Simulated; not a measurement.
# NiSnF6, r2SCAN: a self-consistent calculation at fixed positions

Program: an electronic-structure code (development build), plane waves with its own PAW datasets. The cell is strained, with displaced atoms. It was generated, and needn't be a real material.

## Input

Lengths are in Å, energies in eV and positions fractional. Keys for the starting density, mixing and convergence are left out.

```yaml
crystal:
  lattice:
    - [2.483948, 4.367247, -0.018208]
    - [-2.526705, 4.391933, -0.026838]
    - [-2.504768, 1.449044, 4.534354]
  atoms:
    - { symbol: Ni, position: [0.501958, 0.028054, 0.502552] }
    - { symbol: Sn, position: [0.987452, 0.976433, 0.995166] }
    - { symbol: F, position: [0.425029, 0.573385, 0.237594] }
    - { symbol: F, position: [0.939963, 0.242243, 0.204787] }
    - { symbol: F, position: [0.840889, 0.706954, 0.294721] }
    - { symbol: F, position: [0.595429, 0.453198, 0.729126] }
    - { symbol: F, position: [0.002779, 0.810949, 0.806985] }
    - { symbol: F, position: [0.169674, 0.219334, 0.709671] }
kpoints:
  mp_grid: { grid: [4, 5, 4], shift: [0.5, 0.5, 0.0] }
magnetization:
  spin_polarized: false
scf:
  occupations: { method: gaussian, width: 0.0371 }
  lower_state_search: "off"
hamiltonian:
  pseudopotentials: { kind: paw }
  xc: r2scan
basis:
  ecutwfc: 500
```

## Result

- Free energy: -16736.8561 eV per cell, -2092.1070 eV per atom (its zero depends on the PAW datasets)
- Energy extrapolated to zero smearing: -16736.8434 eV per cell
- Valence electrons: 74
- k-points at the start of the run: 40
- Spin: not polarised

Electrons near each atom are the smooth valence density's integral over a sphere (radii in Å: Ni 1.38, Sn 1.40, F 0.96). The spheres may overlap, only waves up to 11 Å⁻¹ are summed, and the values aren't ionic charges.

| Atom | Electrons |
|---|---|
| Ni 1 | 16.63 |
| Sn 2 | 14.27 |
| F 3 | 6.75 |
| F 4 | 6.69 |
| F 5 | 6.72 |
| F 6 | 6.75 |
| F 7 | 7.09 |
| F 8 | 6.74 |

Long-wave Fourier components of the smooth valence density, as the integral over the cell of the density times exp(-iG·r), in electrons:

| h k l | d, Å | Re | Im |
|---|---|---|---|
| 0 0 1 | 4.546 | -4.72 | 0.39 |
| 1 1 0 | 4.182 | 1.41 | 1.10 |
| 0 1 1 | 4.150 | 1.24 | 9.46 |
| 1 0 0 | 4.125 | 2.55 | 3.60 |
| 0 1 0 | 3.691 | 14.3 | -0.79 |
| 1 1 1 | 3.668 | 23.8 | 1.05 |
| 1 0 -1 | 3.659 | 19.8 | 0.04 |
| 1 1 -1 | 2.704 | 25.9 | -0.29 |
| 0 1 2 | 2.677 | 16.4 | 0.90 |
| 1 0 1 | 2.676 | 27.1 | 0.65 |
| 1 2 1 | 2.533 | 5.58 | -3.59 |
| 2 1 0 | 2.512 | 8.51 | 0.97 |
| 1 -1 -1 | 2.505 | 5.28 | -2.00 |
| 0 1 -1 | 2.322 | -7.86 | -0.05 |

This state isn't known to be the ground state. Spin polarisation was switched off, and a magnetic state may lie much lower.
